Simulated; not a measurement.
# Li4Zn4, r2SCAN: a self-consistent calculation at fixed positions

Program: an electronic-structure code (development build), plane waves with its own PAW datasets. The cell is a crystal's, with a point defect. It was generated, and needn't be a real material.

## Input

Lengths are in Å, energies in eV and positions fractional. Keys for the starting density, mixing and convergence are left out.

```yaml
crystal:
  lattice:
    - [-3.032474, -0.015853, 3.012508]
    - [3.03775, 0.124506, 3.017784]
    - [0.14036, 6.125094, 0.108653]
  atoms:
    - { symbol: Li, position: [0.001853, 0.011568, 0.976681] }
    - { symbol: Li, position: [0.492231, 0.515526, 0.502437] }
    - { symbol: Zn, position: [0.015138, 0.558852, 0.251646] }
    - { symbol: Li, position: [0.498535, 0.007203, 0.782155] }
    - { symbol: Zn, position: [0.012456, 0.974649, 0.50384] }
    - { symbol: Li, position: [0.535047, 0.471069, 0.008634] }
    - { symbol: Zn, position: [0.021926, 0.530096, 0.700822] }
    - { symbol: Zn, position: [0.503611, 0.980599, 0.261236] }
kpoints:
  mp_grid: { grid: [4, 4, 3], shift: [0.0, 0.0, 0.0] }
magnetization:
  spin_polarized: false
scf:
  occupations: { method: gaussian, width: 0.0371 }
  lower_state_search: "off"
hamiltonian:
  pseudopotentials: { kind: paw }
  xc: r2scan
basis:
  ecutwfc: 500
```

## Result

- Free energy: -14123.3826 eV per cell, -1765.4228 eV per atom (its zero depends on the PAW datasets)
- Energy extrapolated to zero smearing: -14123.3799 eV per cell
- Valence electrons: 60
- k-points at the start of the run: 26
- Spin: not polarised

Electrons near each atom are the smooth valence density's integral over a sphere (radii in Å: Li 1.40, Zn 1.40). The spheres may overlap, only waves up to 11 Å⁻¹ are summed, and the values aren't ionic charges.

| Atom | Electrons |
|---|---|
| Li 1 | 2.84 |
| Li 2 | 3.04 |
| Zn 3 | 11.27 |
| Li 4 | 2.77 |
| Zn 5 | 11.55 |
| Li 6 | 2.89 |
| Zn 7 | 11.43 |
| Zn 8 | 11.30 |

Long-wave Fourier components of the smooth valence density, as its integral over the cell times exp(-iG·r), in electrons:

| h k l | d, Å | Re | Im |
|---|---|---|---|
| 0 0 1 | 6.117 | -12.0 | -8.31 |
| 0 1 0 | 4.277 | 0.66 | 7.76 |
| 1 0 0 | 4.274 | 15.2 | -2.52 |
| 0 1 1 | 3.604 | -1.60 | -9.46 |
| 1 0 -1 | 3.515 | -10.3 | -5.71 |
| 1 0 1 | 3.492 | -9.01 | 8.93 |
| 0 1 -1 | 3.414 | -7.18 | 3.63 |
| 0 0 2 | 3.059 | -11.6 | -3.06 |
| 1 -1 0 | 3.033 | -13.2 | -3.98 |
| 1 1 0 | 3.014 | -11.8 | 6.13 |
| 1 -1 -1 | 2.768 | -2.92 | -5.58 |
| 1 1 1 | 2.743 | -3.38 | 4.97 |
| 1 -1 1 | 2.669 | -3.92 | 7.64 |
| 1 1 -1 | 2.666 | -3.87 | -7.94 |

This state isn't known to be the ground state.
